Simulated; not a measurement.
# O2Ho2Se, PBE: a self-consistent calculation at fixed positions

Program: an electronic-structure code (development build), plane waves with its own PAW datasets. The cell is strained, with displaced atoms. It was generated, and needn't be a real material.

## Input

Lengths are in Å, energies in eV and positions fractional. Keys for the starting density, mixing and convergence are left out.

```yaml
crystal:
  lattice:
    - [3.796781, -0.020939, 0.010217]
    - [-1.916524, 3.317913, 0.009957]
    - [0.018159, 0.030917, 6.7656]
  atoms:
    - { symbol: O, position: [0.316059, 0.655858, 0.615601] }
    - { symbol: O, position: [0.648824, 0.317308, 0.372172] }
    - { symbol: Ho, position: [0.313229, 0.662054, 0.288064] }
    - { symbol: Ho, position: [0.668545, 0.340321, 0.707645] }
    - { symbol: Se, position: [0.981098, 0.00106, 0.991271] }
kpoints:
  mp_grid: { grid: [6, 5, 3], shift: [0.5, 0.0, 0.0] }
magnetization:
  spin_polarized: false
scf:
  occupations: { method: fermi_dirac }
  lower_state_search: "off"
hamiltonian:
  pseudopotentials: { kind: paw }
  xc: pbe
basis:
  ecutwfc: 420
```

## Result

- Free energy: -29246.4674 eV per cell, -5849.2935 eV per atom (its zero depends on the PAW datasets)
- Energy extrapolated to zero smearing: -29245.8490 eV per cell
- Valence electrons: 70
- k-points at the start of the run: 45
- Spin: not polarised

Electrons near each atom are the smooth valence density's integral over a sphere (radii in Å: O 0.95, Ho 1.40, Se 1.40). The spheres may overlap, only waves up to 11 Å⁻¹ are summed, and the values aren't ionic charges.

| Atom | Electrons |
|---|---|
| O 1 | 5.69 |
| O 2 | 5.69 |
| Ho 3 | 19.07 |
| Ho 4 | 19.06 |
| Se 5 | 15.14 |

Long-wave Fourier components of the smooth valence density, as its integral over the cell times exp(-iG·r), in electrons:

| h k l | d, Å | Re | Im |
|---|---|---|---|
| 0 0 1 | 6.765 | -2.94 | 0.36 |
| 0 0 2 | 3.383 | -13.5 | 0.64 |
| 1 -1 0 | 3.308 | -8.67 | 0.34 |
| 0 1 0 | 3.307 | -8.42 | -0.37 |
| 1 0 0 | 3.277 | -5.93 | 0.12 |
| 0 1 1 | 2.982 | 34.3 | 0.41 |
| 1 -1 1 | 2.972 | 34.3 | 3.83 |
| 1 -1 -1 | 2.972 | 1.01 | -0.30 |
| 0 1 -1 | 2.961 | 0.99 | 0.12 |
| 1 0 1 | 2.960 | -1.10 | 1.73 |
| 1 0 -1 | 2.939 | 34.8 | 1.68 |
| 0 1 2 | 2.376 | 16.6 | 2.00 |
| 1 -1 2 | 2.365 | 16.2 | 2.86 |
| 1 -1 -2 | 2.365 | 22.1 | 1.21 |

This state isn't known to be the ground state.
